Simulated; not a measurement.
# Mn4ErCo2, r2SCAN: a self-consistent calculation at fixed positions

Program: an electronic-structure code (development build), plane waves with its own PAW datasets. The cell is a known structure type with other elements put in, at an estimated volume. It was generated, and needn't be a real material.

## Input

Lengths are in Å, energies in eV and positions fractional. Keys for the starting density, mixing and convergence are left out.

```yaml
crystal:
  lattice:
    - [0.0, 0.0, 4.87756035]
    - [3.06652003, -3.06652003, 2.43877968]
    - [3.06652003, 3.06652003, -2.43877968]
  atoms:
    - { symbol: Mn, position: [0.302, 0.0, 0.604] }
    - { symbol: Mn, position: [0.302, 0.396, 0.0] }
    - { symbol: Mn, position: [0.698, 0.0, 0.396] }
    - { symbol: Mn, position: [0.698, 0.604, 0.0] }
    - { symbol: Er, position: [0.0, 0.0, 0.0] }
    - { symbol: Co, position: [0.75, 0.5, 0.5] }
    - { symbol: Co, position: [0.25, 0.5, 0.5] }
kpoints:
  mp_grid: { grid: [5, 4, 4], shift: [0.0, 0.5, 0.5] }
magnetization:
  spin_polarized: true
scf:
  occupations: { method: cold, width: 0.238 }
hamiltonian:
  pseudopotentials: { kind: paw }
  xc: r2scan
basis:
  ecutwfc: 500
```

## Result

- Free energy: -37977.6629 eV per cell, -5425.3804 eV per atom (its zero depends on the PAW datasets)
- Energy extrapolated to zero smearing: -37977.6629 eV per cell
- Valence electrons: 116
- k-points at the start of the run: 40 (the crystal's symmetry wasn't imposed)
- Spin: collinear
- Total spin moment of the cell: about 11.2 μB

Electrons near each atom are the smooth valence density's integral over a sphere (radii in Å: Mn 1.40, Er 1.40, Co 1.39). The spheres may overlap, only waves up to 11 Å⁻¹ are summed, and the values aren't ionic charges. The spin moments are the program's own, from other spheres that don't overlap.

| Atom | Electrons | Spin moment, μB |
|---|---|---|
| Mn 1 | 14.85 | 3.08 |
| Mn 2 | 14.85 | 3.11 |
| Mn 3 | 14.78 | -3.43 |
| Mn 4 | 14.85 | 3.11 |
| Er 5 | 20.23 | 2.85 |
| Co 6 | 17.06 | 1.41 |
| Co 7 | 17.06 | 1.41 |

Long-wave Fourier components of the smooth valence density, as its integral over the cell times exp(-iG·r), in electrons:

| h k l | d, Å | Re | Im |
|---|---|---|---|
| 0 0 1 | 4.337 | -6.52 | 0.03 |
| 0 1 0 | 4.337 | -6.66 | 0.00 |
| 1 0 0 | 3.817 | 1.40 | -0.06 |
| 1 0 -1 | 3.817 | 1.40 | 0.06 |
| 1 1 0 | 3.817 | 1.40 | -0.06 |
| 1 1 -1 | 3.817 | 1.40 | 0.06 |
| 0 1 1 | 3.067 | 6.68 | 0.05 |
| 0 1 -1 | 3.067 | 6.68 | -0.05 |
| 2 1 -1 | 2.439 | 25.8 | -0.01 |
| 1 0 1 | 2.391 | 21.0 | 0.03 |
| 1 -1 0 | 2.391 | 21.1 | 0.03 |
| 1 1 1 | 2.391 | 21.0 | 0.03 |
| 1 -1 -1 | 2.391 | 21.1 | -0.03 |
| 1 0 -2 | 2.391 | 21.0 | -0.03 |

A later search on this cell and these settings reached a state 9.4 meV per atom lower, so the state above isn't the ground state. An open f shell has many self-consistent states, and a run often ends in a higher one.
